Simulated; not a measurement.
# Ce3Ga, PBE: a self-consistent calculation at fixed positions

Program: an electronic-structure code (development build), plane waves with its own PAW datasets. The cell matches entry 1525487 of the Crystallography Open Database, at 1.048 times its volume per atom.

## Input

Lengths are in Å, energies in eV and positions fractional. Keys for the starting density, mixing and convergence are left out.

```yaml
crystal:
  lattice:
    - [5.48493917, 0.0, 0.0]
    - [0.0, 5.48493917, 0.0]
    - [0.0, 0.0, 5.48493917]
  atoms:
    - { symbol: Ce, position: [0.0, 0.5, 0.5] }
    - { symbol: Ce, position: [0.5, 0.0, 0.5] }
    - { symbol: Ce, position: [0.5, 0.5, 0.0] }
    - { symbol: Ga, position: [0.0, 0.0, 0.0] }
kpoints:
  mp_grid: { grid: [4, 4, 4], shift: [0.5, 0.5, 0.5] }
magnetization:
  spin_polarized: true
scf:
  occupations: { method: fermi_dirac }
hamiltonian:
  pseudopotentials: { kind: paw }
  xc: pbe
basis:
  ecutwfc: 420
```

## Result

- Free energy: -23508.6524 eV per cell, -5877.1631 eV per atom (its zero depends on the PAW datasets)
- Energy extrapolated to zero smearing: -23508.3454 eV per cell
- Valence electrons: 49
- k-points at the start of the run: 4
- Spin: collinear
- Total spin moment of the cell: about 5.0 μB

Electrons near each atom are the smooth valence density's integral over a sphere (radii in Å: Ce 1.40, Ga 1.40). The spheres may overlap, only waves up to 11 Å⁻¹ are summed, and the values aren't ionic charges. The spin moments are the program's own, from other spheres that don't overlap.

| Atom | Electrons | Spin moment, μB |
|---|---|---|
| Ce 1 | 9.25 | 1.46 |
| Ce 2 | 9.25 | 1.46 |
| Ce 3 | 9.25 | 1.46 |
| Ga 4 | 11.63 | -0.08 |

Long-wave Fourier components of the smooth valence density, as its integral over the cell times exp(-iG·r), in electrons:

| h k l | d, Å | Re | Im |
|---|---|---|---|
| 0 0 1 | 5.485 | 2.82 | 0.00 |
| 0 1 0 | 5.485 | 2.82 | 0.00 |
| 1 0 0 | 5.485 | 2.82 | 0.00 |
| 0 1 1 | 3.878 | 3.92 | 0.00 |
| 0 1 -1 | 3.878 | 3.92 | 0.00 |
| 1 0 1 | 3.878 | 3.92 | 0.00 |
| 1 0 -1 | 3.878 | 3.92 | 0.00 |
| 1 1 0 | 3.878 | 3.92 | 0.00 |
| 1 -1 0 | 3.878 | 3.92 | 0.00 |
| 1 1 1 | 3.167 | 24.1 | 0.00 |
| 1 1 -1 | 3.167 | 24.1 | 0.00 |
| 1 -1 1 | 3.167 | 24.1 | 0.00 |
| 1 -1 -1 | 3.167 | 24.1 | 0.00 |
| 0 0 2 | 2.743 | 20.3 | 0.00 |

This state isn't known to be the ground state. An open f shell has many self-consistent states, and a run often ends in a higher one.
